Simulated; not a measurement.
# Zn4, PBEsol: a self-consistent calculation at fixed positions

Program: an electronic-structure code (development build), plane waves with its own PAW datasets. The cell is strained, with displaced atoms. It was generated, and needn't be a real material.

## Input

Lengths are in Å, energies in eV and positions fractional. Keys for the starting density, mixing and convergence are left out.

```yaml
crystal:
  lattice:
    - [4.041753, 2.363907, -0.129565]
    - [-1.316669, 2.310937, 0.046711]
    - [2.515595, 0.032148, 4.795117]
  atoms:
    - { symbol: Zn, position: [0.031061, 0.735759, 0.258743] }
    - { symbol: Zn, position: [0.547865, 0.104625, 0.238088] }
    - { symbol: Zn, position: [0.442335, 0.014852, 0.788231] }
    - { symbol: Zn, position: [0.003758, 0.372608, 0.719151] }
kpoints:
  mp_grid: { grid: [4, 7, 4], shift: [0.0, 0.0, 0.5] }
magnetization:
  spin_polarized: false
scf:
  occupations: { method: fermi_dirac }
  lower_state_search: "off"
hamiltonian:
  pseudopotentials: { kind: paw }
  xc: pbesol
basis:
  ecutwfc: 420
```

## Result

- Free energy: -13123.4056 eV per cell, -3280.8514 eV per atom (its zero depends on the PAW datasets)
- Energy extrapolated to zero smearing: -13123.3887 eV per cell
- Valence electrons: 48
- k-points at the start of the run: 56
- Spin: not polarised

Electrons near each atom are the smooth valence density's integral over a sphere (radii in Å: Zn 1.40). The spheres may overlap, only waves up to 11 Å⁻¹ are summed, and the values aren't ionic charges.

| Atom | Electrons |
|---|---|
| Zn 1 | 11.35 |
| Zn 2 | 11.30 |
| Zn 3 | 11.30 |
| Zn 4 | 11.32 |

Long-wave Fourier components of the smooth valence density, as its integral over the cell times exp(-iG·r), in electrons:

| h k l | d, Å | Re | Im |
|---|---|---|---|
| 0 0 1 | 4.875 | 0.67 | -0.44 |
| 1 0 0 | 4.312 | 0.90 | -2.73 |
| 1 0 1 | 4.127 | -0.68 | -0.01 |
| 1 0 -1 | 2.742 | -8.10 | -0.75 |
| 1 0 2 | 2.601 | 0.71 | -2.50 |
| 0 1 0 | 2.588 | 7.73 | -3.28 |
| 0 1 -1 | 2.542 | -5.68 | 3.29 |
| 0 0 2 | 2.438 | -28.1 | 0.33 |
| 2 0 1 | 2.338 | -11.0 | 0.77 |
| 1 1 0 | 2.324 | -15.3 | 6.01 |
| 1 -1 1 | 2.298 | -12.3 | -3.82 |
| 2 0 0 | 2.156 | 23.5 | -2.23 |
| 1 -1 0 | 2.128 | -18.6 | -6.75 |
| 1 1 1 | 2.100 | 17.2 | -7.17 |

This state isn't known to be the ground state.
